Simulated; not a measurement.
# HgS4Au, HSE06: a self-consistent calculation at fixed positions

Program: an electronic-structure code (development build), plane waves with its own PAW datasets. The cell is a known structure type with other elements put in, then strained and with its atoms displaced. It was generated, and needn't be a real material.

## Input

Lengths are in Å, energies in eV and positions fractional. Keys for the starting density, mixing and convergence are left out.

```yaml
crystal:
  lattice:
    - [-0.0784, -0.076788, 4.355889]
    - [5.48275, -5.645613, 2.175808]
    - [5.623286, 5.707749, -2.383668]
  atoms:
    - { symbol: Hg, position: [0.991717, 0.016305, 0.005605] }
    - { symbol: S, position: [0.395066, 0.015391, 0.278214] }
    - { symbol: S, position: [0.559334, 0.27997, 0.979316] }
    - { symbol: S, position: [0.141644, 0.995536, 0.719225] }
    - { symbol: S, position: [0.856, 0.735482, 0.020996] }
    - { symbol: Au, position: [0.751576, 0.504507, 0.492551] }
kpoints:
  mp_grid: { grid: [3, 1, 1], shift: [0, 0, 0] }
magnetization:
  spin_polarized: false
scf:
  occupations: { method: gaussian, width: 0.0303 }
hamiltonian:
  pseudopotentials: { kind: paw }
  xc: hse06
basis:
  ecutwfc: 420
```

## Result

The hybrid ran on the mesh above. Its free energy and density were then corrected to a 5×3×3 mesh, by adding the change that a PBE run showed between the two meshes.

- Free energy: -30566.2262 eV per cell, -5094.3710 eV per atom (its zero depends on the PAW datasets)
- Valence electrons: 63
- k-points at the start of the run: 2
- Spin: not polarised

Electrons near each atom are the smooth valence density's integral over a sphere (radii in Å: Hg 1.40, S 1.32, Au 1.40). The spheres may overlap, only waves up to 11 Å⁻¹ are summed, and the values aren't ionic charges.

| Atom | Electrons |
|---|---|
| Hg 1 | 18.62 |
| S 2 | 4.92 |
| S 3 | 4.91 |
| S 4 | 4.81 |
| S 5 | 4.85 |
| Au 6 | 17.44 |

Long-wave Fourier components of the smooth valence density, as its integral over the cell times exp(-iG·r), in electrons:

| h k l | d, Å | Re | Im |
|---|---|---|---|
| 0 0 1 | 7.949 | 9.60 | -1.51 |
| 0 1 0 | 7.869 | 10.0 | -1.66 |
| 0 1 -1 | 5.635 | 29.5 | -2.20 |
| 0 1 1 | 5.550 | 30.7 | -1.98 |
| 1 1 -1 | 4.109 | 14.7 | 14.0 |
| 1 0 -1 | 4.103 | 12.5 | -12.3 |
| 1 0 0 | 4.012 | 13.3 | 14.2 |
| 1 1 0 | 4.002 | 12.5 | -14.6 |
| 0 0 2 | 3.974 | 29.2 | 0.19 |
| 0 2 0 | 3.934 | 28.8 | -3.65 |
| 0 1 -2 | 3.570 | -7.78 | 1.67 |
| 0 2 -1 | 3.548 | -5.68 | -0.47 |
| 0 1 2 | 3.526 | -4.52 | -3.29 |
| 0 2 1 | 3.505 | -7.95 | -2.38 |

This state isn't known to be the ground state.
